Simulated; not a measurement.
# CsF6Nb, PBE with spin-orbit coupling: a self-consistent calculation at fixed positions

Program: an electronic-structure code (development build), plane waves with its own PAW datasets. The cell is strained, with displaced atoms. It was generated, and needn't be a real material.

## Input

Lengths are in Å, energies in eV and positions fractional. Keys for the starting density, mixing and convergence are left out.

```yaml
crystal:
  lattice:
    - [4.046437, 2.288397, 2.828744]
    - [-3.995747, 2.320489, 2.728682]
    - [0.053137, -4.524276, 2.708096]
  atoms:
    - { symbol: Cs, position: [0.002859, 0.006883, 0.013187] }
    - { symbol: F, position: [0.203448, 0.578507, 0.309496] }
    - { symbol: F, position: [0.29949, 0.211878, 0.583222] }
    - { symbol: F, position: [0.591589, 0.32289, 0.203312] }
    - { symbol: F, position: [0.790151, 0.42929, 0.678213] }
    - { symbol: F, position: [0.687287, 0.777441, 0.413039] }
    - { symbol: F, position: [0.398234, 0.691672, 0.79679] }
    - { symbol: Nb, position: [0.504047, 0.487127, 0.499058], spin: 1, spin_axis: [0.01008, -0.85799, 0.51357] }
kpoints:
  mp_grid: { grid: [4, 4, 4], shift: [0.0, 0.0, 0.0] }
magnetization:
  noncollinear: true
  spin_orbit: true
scf:
  occupations: { method: fermi_dirac }
hamiltonian:
  pseudopotentials: { kind: paw_fr }
  xc: pbe
basis:
  ecutwfc: 420
```

## Result

- Free energy: -15087.0552 eV per cell, -1885.8819 eV per atom (its zero depends on the PAW datasets)
- Energy extrapolated to zero smearing: -15087.0552 eV per cell
- Valence electrons: 64
- k-points at the start of the run: 64
- Spin: spinor wavefunctions, with every site's spin moment under 0.01 μB

Electrons near each atom are the smooth valence density's integral over a sphere (radii in Å: Cs 1.40, F 0.96, Nb 1.40). The spheres may overlap, only waves up to 11 Å⁻¹ are summed, and the values aren't ionic charges.

| Atom | Electrons |
|---|---|
| Cs 1 | 6.68 |
| F 2 | 6.71 |
| F 3 | 6.75 |
| F 4 | 6.77 |
| F 5 | 6.77 |
| F 6 | 6.75 |
| F 7 | 6.71 |
| Nb 8 | 12.61 |

Long-wave Fourier components of the smooth valence density, as its integral over the cell times exp(-iG·r), in electrons:

| h k l | d, Å | Re | Im |
|---|---|---|---|
| 1 0 0 | 5.383 | -15.5 | -0.41 |
| 0 1 0 | 5.291 | -18.0 | -0.32 |
| 0 0 1 | 5.210 | -16.5 | -0.90 |
| 1 -1 0 | 4.020 | 12.7 | -1.13 |
| 0 1 -1 | 3.975 | 13.3 | 0.19 |
| 1 0 -1 | 3.947 | 10.5 | -0.46 |
| 1 0 1 | 3.569 | 12.8 | -0.68 |
| 1 1 0 | 3.567 | 12.4 | -0.84 |
| 0 1 1 | 3.496 | 12.6 | 1.02 |
| 1 -1 1 | 3.218 | -9.31 | 0.46 |
| 1 1 -1 | 3.178 | -7.01 | 0.87 |
| 1 -1 -1 | 3.149 | -9.43 | 1.94 |
| 1 1 1 | 2.754 | 20.9 | 0.17 |
| 2 0 0 | 2.692 | -4.86 | -1.17 |

This state isn't known to be the ground state.
